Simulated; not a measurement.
# Sr2Cu3S2O2, PBE: a self-consistent calculation at fixed positions

Program: an electronic-structure code (development build), plane waves with its own PAW datasets. The cell matches entry 1521705 of the Crystallography Open Database, at 0.987 times its volume per atom.

## Input

Lengths are in Å, energies in eV and positions fractional. Keys for the starting density, mixing and convergence are left out.

```yaml
crystal:
  lattice:
    - [0.0, 3.904943, 0.0]
    - [3.904943, 0.0, 0.0]
    - [1.952471, 1.952471, -9.073762]
  atoms:
    - { symbol: Sr, position: [0.5921, 0.5921, 0.8158] }
    - { symbol: Sr, position: [0.4079, 0.4079, 0.1842] }
    - { symbol: Cu, position: [0.0, 0.0, 0.0] }
    - { symbol: S, position: [0.171, 0.171, 0.658] }
    - { symbol: S, position: [0.829, 0.829, 0.342] }
    - { symbol: Cu, position: [0.25, 0.75, 0.5] }
    - { symbol: Cu, position: [0.75, 0.25, 0.5] }
    - { symbol: O, position: [0.0, 0.5, 0.0] }
    - { symbol: O, position: [0.5, 0.0, 0.0] }
kpoints:
  mp_grid: { grid: [5, 5, 2], shift: [0.0, 0.0, 0.5] }
magnetization:
  spin_polarized: false
scf:
  occupations: { method: fermi_dirac }
  lower_state_search: "off"
hamiltonian:
  pseudopotentials: { kind: paw }
  xc: pbe
basis:
  ecutwfc: 420
```

## Result

- Free energy: -29909.8887 eV per cell, -3323.3210 eV per atom (its zero depends on the PAW datasets)
- Energy extrapolated to zero smearing: -29909.8685 eV per cell
- Valence electrons: 101
- k-points at the start of the run: 15
- Spin: not polarised

Electrons near each atom are the smooth valence density's integral over a sphere (radii in Å: Sr 1.40, Cu 1.40, S 1.32, O 0.95). The spheres may overlap, only waves up to 11 Å⁻¹ are summed, and the values aren't ionic charges.

| Atom | Electrons |
|---|---|
| Sr 1 | 8.11 |
| Sr 2 | 8.11 |
| Cu 3 | 19.15 |
| S 4 | 5.47 |
| S 5 | 5.47 |
| Cu 6 | 18.64 |
| Cu 7 | 18.64 |
| O 8 | 5.70 |
| O 9 | 5.70 |

Long-wave Fourier components of the smooth valence density, as its integral over the cell times exp(-iG·r), in electrons:

| h k l | d, Å | Re | Im |
|---|---|---|---|
| 0 0 1 | 9.074 | -5.47 | 0.00 |
| 0 0 2 | 4.537 | 48.3 | 0.00 |
| 0 1 0 | 3.818 | 9.37 | 0.00 |
| 1 0 0 | 3.818 | 9.37 | 0.00 |
| 1 0 1 | 3.818 | 9.37 | 0.00 |
| 0 1 1 | 3.818 | 9.37 | 0.00 |
| 0 1 2 | 3.281 | 10.6 | 0.00 |
| 0 1 -1 | 3.281 | 10.6 | 0.00 |
| 1 0 2 | 3.281 | 10.6 | 0.00 |
| 1 0 -1 | 3.281 | 10.6 | 0.00 |
| 0 0 3 | 3.025 | -9.23 | 0.00 |
| 1 1 1 | 2.761 | -9.73 | 0.00 |
| 1 -1 0 | 2.761 | -9.73 | 0.00 |
| 0 1 3 | 2.659 | 23.8 | 0.00 |

This state isn't known to be the ground state.
